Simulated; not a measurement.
# Er2Te2, PBE: a self-consistent calculation at fixed positions

Program: an electronic-structure code (development build), plane waves with its own PAW datasets. The cell matches entry 9008630 of the Crystallography Open Database, at 0.986 times its volume per atom.

## Input

Lengths are in Å, energies in eV and positions fractional. Keys for the starting density, mixing and convergence are left out.

```yaml
crystal:
  lattice:
    - [0.0, 3.0176153, 3.0176153]
    - [3.0176153, 0.0, 3.0176153]
    - [6.03523061, 6.03523061, 0.0]
  atoms:
    - { symbol: Er, position: [0.0, 0.0, 0.0], spin: 3.0 }
    - { symbol: Er, position: [0.0, 0.0, 0.5], spin: 3.0 }
    - { symbol: Te, position: [0.5, 0.5, 0.25], spin: 0.0 }
    - { symbol: Te, position: [0.5, 0.5, 0.75], spin: 0.0 }
kpoints:
  mp_grid: { grid: [5, 5, 3], shift: [0.5, 0.5, 0.5] }
magnetization:
  spin_polarized: true
scf:
  occupations: { method: fermi_dirac }
hamiltonian:
  pseudopotentials: { kind: paw }
  xc: pbe
basis:
  ecutwfc: 420
```

## Result

- Free energy: -38140.3001 eV per cell, -9535.0750 eV per atom (its zero depends on the PAW datasets)
- Energy extrapolated to zero smearing: -38140.1439 eV per cell
- Valence electrons: 76
- k-points at the start of the run: 38 (the crystal's symmetry wasn't imposed)
- Spin: collinear
- Total spin moment of the cell: about 4.6 μB

Electrons near each atom are the smooth valence density's integral over a sphere (radii in Å: Er 1.40, Te 1.40). The spheres may overlap, only waves up to 11 Å⁻¹ are summed, and the values aren't ionic charges. The spin moments are the program's own, from other spheres that don't overlap.

| Atom | Electrons | Spin moment, μB |
|---|---|---|
| Er 1 | 20.03 | 2.35 |
| Er 2 | 20.03 | 2.35 |
| Te 3 | 14.35 | -0.01 |
| Te 4 | 14.35 | -0.01 |

Long-wave Fourier components of the smooth valence density, as its integral over the cell times exp(-iG·r), in electrons:

| h k l | d, Å | Re | Im |
|---|---|---|---|
| 0 0 2 | 3.484 | 10.4 | 0.00 |
| 1 1 2 | 3.484 | 10.4 | 0.00 |
| 0 1 0 | 3.484 | 10.4 | 0.00 |
| 1 0 0 | 3.484 | 10.4 | 0.00 |
| 0 1 2 | 3.018 | 48.1 | 0.00 |
| 1 0 2 | 3.018 | 48.1 | 0.00 |
| 1 1 0 | 3.018 | 48.1 | 0.00 |
| 1 1 4 | 2.134 | 35.0 | 0.00 |
| 0 1 -2 | 2.134 | 35.0 | 0.00 |
| 1 0 -2 | 2.134 | 35.0 | 0.00 |
| 1 2 2 | 2.134 | 35.0 | 0.00 |
| 1 -1 0 | 2.134 | 35.0 | 0.00 |
| 2 1 2 | 2.134 | 35.0 | 0.00 |
| 0 1 4 | 1.820 | 7.93 | 0.00 |

This state isn't known to be the ground state. An open f shell has many self-consistent states, and a run often ends in a higher one.
